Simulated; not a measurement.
# HoRh, a composed functional: a self-consistent calculation at fixed positions

Program: an electronic-structure code (development build), plane waves with its own PAW datasets. The cell is a known structure type with other elements put in, at an estimated volume. It was generated, and needn't be a real material.

## Input

Lengths are in Å, energies in eV and positions fractional. Keys for the starting density, mixing and convergence are left out.

```yaml
crystal:
  lattice:
    - [3.472542, 0.0, 0.0]
    - [0.0, 3.472542, 0.0]
    - [0.0, 0.0, 3.472542]
  atoms:
    - { symbol: Ho, position: [0.0, 0.0, 0.0] }
    - { symbol: Rh, position: [0.5, 0.5, 0.5] }
kpoints:
  mp_grid: { grid: [5, 5, 5], shift: [0.0, 0.0, 0.0] }
magnetization:
  spin_polarized: false
scf:
  occupations: { method: fermi_dirac, width: 0.055 }
  lower_state_search: standard
hamiltonian:
  pseudopotentials: { kind: paw }
  xc: { exchange: r2scan, correlation: pbesol }
basis:
  ecutwfc: 500
```

## Result

- Free energy: -17763.6265 eV per cell, -8881.8133 eV per atom (its zero depends on the PAW datasets)
- Energy extrapolated to zero smearing: -17763.5323 eV per cell
- Valence electrons: 38
- k-points at the start of the run: 63 (the crystal's symmetry wasn't imposed)
- Spin: not polarised

Electrons near each atom are the smooth valence density's integral over a sphere (radii in Å: Ho 1.40, Rh 1.40). The spheres may overlap, only waves up to 11 Å⁻¹ are summed, and the values aren't ionic charges.

| Atom | Electrons |
|---|---|
| Ho 1 | 18.93 |
| Rh 2 | 16.20 |

Long-wave Fourier components of the smooth valence density, as its integral over the cell times exp(-iG·r), in electrons:

| h k l | d, Å | Re | Im |
|---|---|---|---|
| 0 0 1 | 3.473 | 2.76 | 0.00 |
| 0 1 0 | 3.473 | 2.76 | 0.00 |
| 1 0 0 | 3.473 | 2.76 | 0.00 |
| 0 1 1 | 2.455 | 20.3 | 0.00 |
| 0 1 -1 | 2.455 | 20.3 | 0.00 |
| 1 0 1 | 2.455 | 20.3 | 0.00 |
| 1 0 -1 | 2.455 | 20.3 | 0.00 |
| 1 1 0 | 2.455 | 20.3 | 0.00 |
| 1 -1 0 | 2.455 | 20.3 | 0.00 |
| 1 1 1 | 2.005 | 2.77 | 0.00 |
| 1 1 -1 | 2.005 | 2.77 | 0.00 |
| 1 -1 1 | 2.005 | 2.77 | 0.00 |
| 1 -1 -1 | 2.005 | 2.77 | 0.00 |
| 0 0 2 | 1.736 | 12.9 | 0.00 |

This state isn't known to be the ground state.
